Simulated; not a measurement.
# Cs4P6, r2SCAN: a self-consistent calculation at fixed positions

Program: an electronic-structure code (development build), plane waves with its own PAW datasets. The cell is strained, with displaced atoms. It was generated, and needn't be a real material.

## Input

Lengths are in Å, energies in eV and positions fractional. Keys for the starting density, mixing and convergence are left out.

```yaml
crystal:
  lattice:
    - [-4.897992, 0.016785, 4.639502]
    - [4.827222, -0.039282, 4.564728]
    - [-0.07755, 7.26617, 4.584239]
  atoms:
    - { symbol: Cs, position: [0.74025, 0.239859, 0.510287] }
    - { symbol: Cs, position: [0.245087, 0.758516, 0.496654] }
    - { symbol: P, position: [0.126185, 0.1256, 0.14443] }
    - { symbol: P, position: [0.280148, 0.270618, 0.850044] }
    - { symbol: P, position: [0.871095, 0.865072, 0.862969] }
    - { symbol: P, position: [0.724842, 0.748207, 0.134003] }
    - { symbol: P, position: [0.856305, 0.854697, 0.294105] }
    - { symbol: P, position: [0.152762, 0.128006, 0.703638] }
    - { symbol: Cs, position: [0.701899, 0.280337, 0.99273] }
    - { symbol: Cs, position: [0.293936, 0.71204, 0.996827] }
kpoints:
  mp_grid: { grid: [3, 3, 3], shift: [0.5, 0.5, 0.5] }
magnetization:
  spin_polarized: false
scf:
  occupations: { method: fermi_dirac }
  lower_state_search: "off"
hamiltonian:
  pseudopotentials: { kind: paw }
  xc: r2scan
basis:
  ecutwfc: 500
```

## Result

- Free energy: -27304.2346 eV per cell, -2730.4235 eV per atom (its zero depends on the PAW datasets)
- Energy extrapolated to zero smearing: -27304.2337 eV per cell
- Valence electrons: 66
- k-points at the start of the run: 14
- Spin: not polarised

Electrons near each atom are the smooth valence density's integral over a sphere (radii in Å: Cs 1.40, P 1.39). The spheres may overlap, only waves up to 11 Å⁻¹ are summed, and the values aren't ionic charges.

| Atom | Electrons |
|---|---|
| Cs 1 | 6.70 |
| Cs 2 | 6.70 |
| P 3 | 4.82 |
| P 4 | 4.74 |
| P 5 | 5.01 |
| P 6 | 4.95 |
| P 7 | 4.76 |
| P 8 | 4.74 |
| Cs 9 | 6.72 |
| Cs 10 | 6.72 |

Long-wave Fourier components of the smooth valence density, as its integral over the cell times exp(-iG·r), in electrons:

| h k l | d, Å | Re | Im |
|---|---|---|---|
| 0 0 1 | 7.277 | 8.45 | 0.91 |
| 1 0 1 | 6.123 | 4.81 | -0.10 |
| 1 0 0 | 6.103 | 4.91 | -0.16 |
| 0 1 0 | 6.062 | 8.00 | 0.39 |
| 0 1 1 | 6.010 | 6.17 | 0.06 |
| 1 -1 0 | 4.862 | -0.73 | -0.76 |
| 1 1 1 | 4.602 | -4.27 | 0.70 |
| 1 -1 1 | 4.064 | 7.65 | 0.28 |
| 1 -1 -1 | 4.021 | 5.59 | 1.11 |
| 1 0 2 | 3.945 | -6.68 | 0.54 |
| 0 1 -1 | 3.938 | -7.18 | 0.56 |
| 1 0 -1 | 3.929 | -6.61 | 0.80 |
| 1 1 0 | 3.898 | 10.9 | 1.11 |
| 0 1 2 | 3.894 | -6.55 | -0.20 |

This state isn't known to be the ground state.
